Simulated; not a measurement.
# Cr3Pb4, PBEsol with spin-orbit coupling: a self-consistent calculation at fixed positions

Program: an electronic-structure code (development build), plane waves with its own PAW datasets. The cell is a known structure type with other elements put in, at an estimated volume. It was generated, and needn't be a real material.

## Input

Lengths are in Å, energies in eV and positions fractional. Keys for the starting density, mixing and convergence are left out.

```yaml
crystal:
  lattice:
    - [0.0, 0.0, 4.03177893]
    - [4.07821534, 0.0, 0.0]
    - [2.03910767, 8.89121829, -2.01588946]
  atoms:
    - { symbol: Cr, position: [0.1861, 0.8139, 0.3722], spin: 3, spin_axis: [0.21827, 0.95173, -0.21578] }
    - { symbol: Cr, position: [0.8139, 0.1861, 0.6278], spin: -3, spin_axis: [0.21827, 0.95173, -0.21578] }
    - { symbol: Pb, position: [0.3607, 0.6393, 0.7214] }
    - { symbol: Pb, position: [0.6393, 0.3607, 0.2786] }
    - { symbol: Cr, position: [0.5, 0.0, 0.0], spin: 3, spin_axis: [0.21827, 0.95173, -0.21578] }
    - { symbol: Pb, position: [0.9351, 0.5649, 0.8702] }
    - { symbol: Pb, position: [0.0649, 0.4351, 0.1298] }
kpoints:
  mp_grid: { grid: [5, 5, 2], shift: [0.5, 0.0, 0.0] }
magnetization:
  noncollinear: true
  spin_orbit: true
scf:
  occupations: { method: fermi_dirac }
hamiltonian:
  pseudopotentials: { kind: paw_fr }
  xc: pbesol
basis:
  ecutwfc: 420
```

## Result

- Free energy: -57203.4868 eV per cell, -8171.9267 eV per atom (its zero depends on the PAW datasets)
- Energy extrapolated to zero smearing: -57203.4224 eV per cell
- Valence electrons: 98
- k-points at the start of the run: 50
- Spin: spinor wavefunctions
- Total spin moment of the cell: about (6.7, 0.8, -0.8) μB

Electrons near each atom are the smooth valence density's integral over a sphere (radii in Å: Cr 1.40, Pb 1.40). The spheres may overlap, only waves up to 11 Å⁻¹ are summed, and the values aren't ionic charges. The spin moments are the program's own, under a smooth weight round each atom that overlaps its neighbours', so an atom can show some of a neighbour's spin and they needn't add up to the total.

| Atom | Electrons | Spin moment (x, y, z), μB |
|---|---|---|
| Cr 1 | 12.94 | 1.52, 0.32, 3.06 |
| Cr 2 | 12.94 | 0.65, -0.21, -3.36 |
| Pb 3 | 12.62 | 0.00, 0.00, -0.01 |
| Pb 4 | 12.62 | 0.00, 0.00, 0.01 |
| Cr 5 | 13.02 | 3.37, 0.52, -0.35 |
| Pb 6 | 12.93 | 0.01, 0.00, -0.01 |
| Pb 7 | 12.93 | 0.01, 0.00, 0.01 |

Long-wave Fourier components of the smooth valence density, as its integral over the cell times exp(-iG·r), in electrons:

| h k l | d, Å | Re | Im |
|---|---|---|---|
| 0 0 1 | 8.891 | 7.83 | 0.00 |
| 0 0 2 | 4.446 | -9.76 | 0.00 |
| 0 1 0 | 3.975 | -10.2 | 0.00 |
| 0 1 1 | 3.975 | -10.2 | 0.00 |
| 1 0 0 | 3.932 | 2.83 | 0.00 |
| 1 0 -1 | 3.932 | 2.83 | 0.00 |
| 0 1 2 | 3.360 | 0.13 | 0.00 |
| 0 1 -1 | 3.360 | 0.13 | 0.00 |
| 1 0 1 | 3.334 | -8.50 | 0.00 |
| 1 0 -2 | 3.334 | -8.50 | 0.00 |
| 0 0 3 | 2.964 | 19.4 | 0.00 |
| 1 1 0 | 2.867 | 9.09 | 0.00 |
| 1 -1 -1 | 2.867 | 9.09 | 0.00 |
| 1 1 1 | 2.729 | -32.6 | 0.00 |

This state isn't known to be the ground state.
